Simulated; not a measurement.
# Bi2Cl4In2S2, PBE: a self-consistent calculation at fixed positions

Program: an electronic-structure code (development build), plane waves with its own PAW datasets. The cell is a known structure type with other elements put in, at an estimated volume. It was generated, and needn't be a real material.

## Input

Lengths are in Å, energies in eV and positions fractional. Keys for the starting density, mixing and convergence are left out.

```yaml
crystal:
  lattice:
    - [4.086508, 0.0, 0.0]
    - [2.043254, -6.582275, 0.0]
    - [0.0, 0.0, -8.851527]
  atoms:
    - { symbol: Bi, position: [0.2997, 0.4006, 0.75] }
    - { symbol: Bi, position: [0.7003, 0.5994, 0.25] }
    - { symbol: Cl, position: [0.35239, 0.29522, 0.43825] }
    - { symbol: Cl, position: [0.64761, 0.70478, 0.93825] }
    - { symbol: Cl, position: [0.64761, 0.70478, 0.56175] }
    - { symbol: Cl, position: [0.35239, 0.29522, 0.06175] }
    - { symbol: In, position: [0.0, 0.0, 0.5] }
    - { symbol: In, position: [0.0, 0.0, 0.0] }
    - { symbol: S, position: [0.93727, 0.12546, 0.75] }
    - { symbol: S, position: [0.06273, 0.87454, 0.25] }
kpoints:
  mp_grid: { grid: [5, 3, 2], shift: [0.0, 0.0, 0.0] }
magnetization:
  spin_polarized: false
scf:
  occupations: { method: methfessel_paxton, width: 0.0526 }
  lower_state_search: "off"
hamiltonian:
  pseudopotentials: { kind: paw }
  xc: pbe
basis:
  ecutwfc: 420
```

## Result

- Free energy: -42113.7200 eV per cell, -4211.3720 eV per atom (its zero depends on the PAW datasets)
- Energy extrapolated to zero smearing: -42113.7198 eV per cell
- Valence electrons: 96
- k-points at the start of the run: 16
- Spin: not polarised

Electrons near each atom are the smooth valence density's integral over a sphere (radii in Å: Bi 1.40, Cl 1.28, In 1.40, S 1.32). The spheres may overlap, only waves up to 11 Å⁻¹ are summed, and the values aren't ionic charges.

| Atom | Electrons |
|---|---|
| Bi 1 | 12.62 |
| Bi 2 | 12.62 |
| Cl 3 | 6.19 |
| Cl 4 | 6.19 |
| Cl 5 | 6.19 |
| Cl 6 | 6.19 |
| In 7 | 11.59 |
| In 8 | 11.59 |
| S 9 | 5.49 |
| S 10 | 5.49 |

Long-wave Fourier components of the smooth valence density, as its integral over the cell times exp(-iG·r), in electrons:

| h k l | d, Å | Re | Im |
|---|---|---|---|
| 0 1 0 | 6.582 | 2.28 | 0.00 |
| 0 1 1 | 5.282 | 12.1 | 0.00 |
| 0 1 -1 | 5.282 | -12.1 | 0.00 |
| 0 0 2 | 4.426 | 4.48 | 0.00 |
| 1 0 0 | 3.903 | 7.78 | 0.00 |
| 1 1 0 | 3.903 | 7.78 | 0.00 |
| 0 1 2 | 3.673 | 24.3 | 0.00 |
| 0 1 -2 | 3.673 | 24.3 | 0.00 |
| 1 0 1 | 3.571 | 9.66 | 0.00 |
| 1 0 -1 | 3.571 | -9.66 | 0.00 |
| 1 1 1 | 3.571 | -9.66 | 0.00 |
| 1 1 -1 | 3.571 | 9.66 | 0.00 |
| 0 2 0 | 3.291 | 8.26 | 0.00 |
| 0 2 1 | 3.085 | -6.78 | 0.00 |

This state isn't known to be the ground state.
